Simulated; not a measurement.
# FeO3Pb, PBEsol +U: a self-consistent calculation at fixed positions

Program: an electronic-structure code (development build), plane waves with its own PAW datasets. The cell is a known structure type with other elements put in, at an estimated volume. It was generated, and needn't be a real material.

## Input

Lengths are in Å, energies in eV and positions fractional. Keys for the starting density, mixing and convergence are left out.

```yaml
crystal:
  lattice:
    - [3.83656926, 0.0, 0.0]
    - [0.0, 3.83656926, 0.0]
    - [0.0, 0.0, 3.83656926]
  atoms:
    - { symbol: Fe, position: [0.0, 0.0, 0.0], spin: 4.0 }
    - { symbol: O, position: [0.5, 0.0, 0.0] }
    - { symbol: O, position: [0.0, 0.5, 0.0] }
    - { symbol: O, position: [0.0, 0.0, 0.5] }
    - { symbol: Pb, position: [0.5, 0.5, 0.5] }
kpoints:
  mp_grid: { grid: [5, 5, 5], shift: [0.0, 0.0, 0.0] }
magnetization:
  spin_polarized: true
scf:
  occupations: { method: gaussian, width: 0.0145 }
hamiltonian:
  pseudopotentials: { kind: paw }
  xc: pbesol
  hubbard:
    projectors: all-electron-ortho-atomic
    sites: [{ species: Fe, l: d, u_eff: 4.59 }]
basis:
  ecutwfc: 420
```

## Result

- Free energy: -17881.6328 eV per cell, -3576.3266 eV per atom (its zero depends on the PAW datasets)
- Energy extrapolated to zero smearing: -17881.6323 eV per cell
- Valence electrons: 48
- k-points at the start of the run: 10
- Spin: collinear
- Total spin moment of the cell: about 4.0 μB

Electrons near each atom are the smooth valence density's integral over a sphere (radii in Å: Fe 1.40, O 0.95, Pb 1.40). The spheres may overlap, only waves up to 11 Å⁻¹ are summed, and the values aren't ionic charges. The spin moments are the program's own, from other spheres that don't overlap.

| Atom | Electrons | Spin moment, μB |
|---|---|---|
| Fe 1 | 16.61 | 3.49 |
| O 2 | 5.66 | 0.05 |
| O 3 | 5.66 | 0.05 |
| O 4 | 5.66 | 0.05 |
| Pb 5 | 11.80 | -0.02 |

Eigenvalues of the Hubbard occupation matrices (spin up; spin down):

- Fe 1 3d: 0.90 0.90 1.00 1.00 1.00; 0.17 0.17 0.17 0.28 0.28

Long-wave Fourier components of the smooth valence density, as its integral over the cell times exp(-iG·r), in electrons:

| h k l | d, Å | Re | Im |
|---|---|---|---|
| 0 0 1 | 3.837 | 8.35 | 0.00 |
| 0 1 0 | 3.837 | 8.35 | 0.00 |
| 1 0 0 | 3.837 | 8.35 | 0.00 |
| 0 1 1 | 2.713 | 13.0 | 0.00 |
| 0 1 -1 | 2.713 | 13.0 | 0.00 |
| 1 0 1 | 2.713 | 13.0 | 0.00 |
| 1 0 -1 | 2.713 | 13.0 | 0.00 |
| 1 1 0 | 2.713 | 13.0 | 0.00 |
| 1 -1 0 | 2.713 | 13.0 | 0.00 |
| 1 1 1 | 2.215 | -6.28 | 0.00 |
| 1 1 -1 | 2.215 | -6.28 | 0.00 |
| 1 -1 1 | 2.215 | -6.28 | 0.00 |
| 1 -1 -1 | 2.215 | -6.28 | 0.00 |
| 0 0 2 | 1.918 | 20.4 | 0.00 |

This state isn't known to be the ground state.
